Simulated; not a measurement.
# Sr2Br2H2, r2SCAN with spin-orbit coupling: a self-consistent calculation at fixed positions

Program: an electronic-structure code (development build), plane waves with its own PAW datasets. The cell is a known structure type with other elements put in, at an estimated volume. It was generated, and needn't be a real material.

## Input

Lengths are in Å, energies in eV and positions fractional. Keys for the starting density, mixing and convergence are left out.

```yaml
crystal:
  lattice:
    - [4.190234, 0.0, 0.0]
    - [0.0, 4.190234, 0.0]
    - [0.0, 0.0, 7.105535]
  atoms:
    - { symbol: Sr, position: [0.25, 0.25, 0.204] }
    - { symbol: Sr, position: [0.75, 0.75, 0.796] }
    - { symbol: Br, position: [0.25, 0.25, 0.6478] }
    - { symbol: Br, position: [0.75, 0.75, 0.3522] }
    - { symbol: H, position: [0.75, 0.25, 0.0] }
    - { symbol: H, position: [0.25, 0.75, 0.0] }
kpoints:
  mp_grid: { grid: [4, 4, 3], shift: [0.0, 0.0, 0.5] }
magnetization:
  noncollinear: true
  spin_orbit: true
scf:
  occupations: { method: gaussian, width: 0.0144 }
hamiltonian:
  pseudopotentials: { kind: paw_fr }
  xc: r2scan
basis:
  ecutwfc: 500
```

## Result

- Free energy: -12721.8168 eV per cell, -2120.3028 eV per atom (its zero depends on the PAW datasets)
- Energy extrapolated to zero smearing: -12721.8168 eV per cell
- Valence electrons: 36
- k-points at the start of the run: 12
- Spin: spinor wavefunctions, with every site's spin moment under 0.01 μB

Electrons near each atom are the smooth valence density's integral over a sphere (radii in Å: Sr 1.40, Br 1.40, H 0.66). The spheres may overlap, only waves up to 11 Å⁻¹ are summed, and the values aren't ionic charges.

| Atom | Electrons |
|---|---|
| Sr 1 | 8.00 |
| Sr 2 | 8.00 |
| Br 3 | 6.20 |
| Br 4 | 6.20 |
| H 5 | 0.66 |
| H 6 | 0.66 |

Long-wave Fourier components of the smooth valence density, as its integral over the cell times exp(-iG·r), in electrons:

| h k l | d, Å | Re | Im |
|---|---|---|---|
| 0 0 1 | 7.106 | -0.39 | 0.00 |
| 0 1 1 | 3.609 | -4.53 | 0.00 |
| 0 1 -1 | 3.609 | 4.53 | 0.00 |
| 1 0 1 | 3.609 | -4.53 | 0.00 |
| 1 0 -1 | 3.609 | 4.53 | 0.00 |
| 0 0 2 | 3.553 | -9.50 | 0.00 |
| 1 1 0 | 2.963 | -13.2 | 0.00 |
| 1 -1 0 | 2.963 | 13.2 | 0.00 |
| 1 1 1 | 2.735 | 2.10 | 0.00 |
| 1 1 -1 | 2.735 | 2.10 | 0.00 |
| 1 -1 1 | 2.735 | -2.10 | 0.00 |
| 1 -1 -1 | 2.735 | -2.10 | 0.00 |
| 0 1 2 | 2.710 | -8.94 | 0.00 |
| 0 1 -2 | 2.710 | 8.94 | 0.00 |

This state isn't known to be the ground state.
